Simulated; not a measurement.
# S8Tl4Au2As2, PBE: a self-consistent calculation at fixed positions

Program: an electronic-structure code (development build), plane waves with its own PAW datasets. The cell is a known structure type with other elements put in, then strained and with its atoms displaced. It was generated, and needn't be a real material.

## Input

Lengths are in Å, energies in eV and positions fractional. Keys for the starting density, mixing and convergence are left out.

```yaml
crystal:
  lattice:
    - [6.20559, 0.020813, 0.119222]
    - [0.021489, 6.922229, 0.016682]
    - [-0.4222, 0.020961, 9.229594]
  atoms:
    - { symbol: S, position: [0.880572, 0.481967, 0.241674] }
    - { symbol: S, position: [0.105575, 0.99844, 0.744339] }
    - { symbol: S, position: [0.119898, 0.519431, 0.757165] }
    - { symbol: S, position: [0.905631, 0.033806, 0.238136] }
    - { symbol: Tl, position: [0.411773, 0.262426, 0.146529] }
    - { symbol: Tl, position: [0.563025, 0.765282, 0.851356] }
    - { symbol: S, position: [0.297314, 0.251107, 0.508605] }
    - { symbol: S, position: [0.688461, 0.738133, 0.497677] }
    - { symbol: Au, position: [0.981337, 0.508173, 0.994641] }
    - { symbol: Au, position: [0.008788, 0.989259, 0.008235] }
    - { symbol: As, position: [0.293863, 0.234076, 0.720526] }
    - { symbol: As, position: [0.723709, 0.76595, 0.275145] }
    - { symbol: Tl, position: [0.781434, 0.266145, 0.54514] }
    - { symbol: Tl, position: [0.214998, 0.747012, 0.463196] }
    - { symbol: S, position: [0.559821, 0.258123, 0.834599] }
    - { symbol: S, position: [0.427456, 0.735726, 0.149719] }
kpoints:
  mp_grid: { grid: [3, 3, 2], shift: [0.0, 0.5, 0.5] }
magnetization:
  spin_polarized: false
scf:
  occupations: { method: fermi_dirac }
  lower_state_search: "off"
hamiltonian:
  pseudopotentials: { kind: paw }
  xc: pbe
basis:
  ecutwfc: 420
```

## Result

- Free energy: -89005.4413 eV per cell, -5562.8401 eV per atom (its zero depends on the PAW datasets)
- Energy extrapolated to zero smearing: -89005.4409 eV per cell
- Valence electrons: 168
- k-points at the start of the run: 9
- Spin: not polarised

Electrons near each atom are the smooth valence density's integral over a sphere (radii in Å: S 1.32, Tl 1.40, Au 1.40, As 1.40). The spheres may overlap, only waves up to 11 Å⁻¹ are summed, and the values aren't ionic charges.

| Atom | Electrons |
|---|---|
| S 1 | 5.38 |
| S 2 | 5.52 |
| S 3 | 5.36 |
| S 4 | 5.45 |
| Tl 5 | 11.12 |
| Tl 6 | 11.14 |
| S 7 | 5.62 |
| S 8 | 5.43 |
| Au 9 | 17.83 |
| Au 10 | 17.84 |
| As 11 | 15.42 |
| As 12 | 14.72 |
| Tl 13 | 11.17 |
| Tl 14 | 11.17 |
| S 15 | 5.63 |
| S 16 | 5.34 |

Long-wave Fourier components of the smooth valence density, as its integral over the cell times exp(-iG·r), in electrons:

| h k l | d, Å | Re | Im |
|---|---|---|---|
| 0 0 1 | 9.236 | 17.9 | 0.86 |
| 0 1 0 | 6.922 | 0.30 | 1.09 |
| 1 0 0 | 6.205 | 15.6 | -0.96 |
| 0 1 1 | 5.552 | 20.8 | 2.36 |
| 0 1 -1 | 5.527 | -19.6 | 2.22 |
| 1 0 -1 | 5.215 | -3.81 | 3.36 |
| 1 0 1 | 5.088 | 37.0 | -2.21 |
| 1 1 0 | 4.635 | -16.7 | -1.33 |
| 0 0 2 | 4.618 | 7.21 | -3.81 |
| 1 -1 0 | 4.605 | 17.3 | -4.86 |
| 1 1 -1 | 4.171 | -12.0 | 1.85 |
| 1 -1 -1 | 4.159 | 8.56 | 1.95 |
| 1 1 1 | 4.115 | -5.41 | -1.57 |
| 1 -1 1 | 4.084 | 9.73 | -5.44 |

This state isn't known to be the ground state.
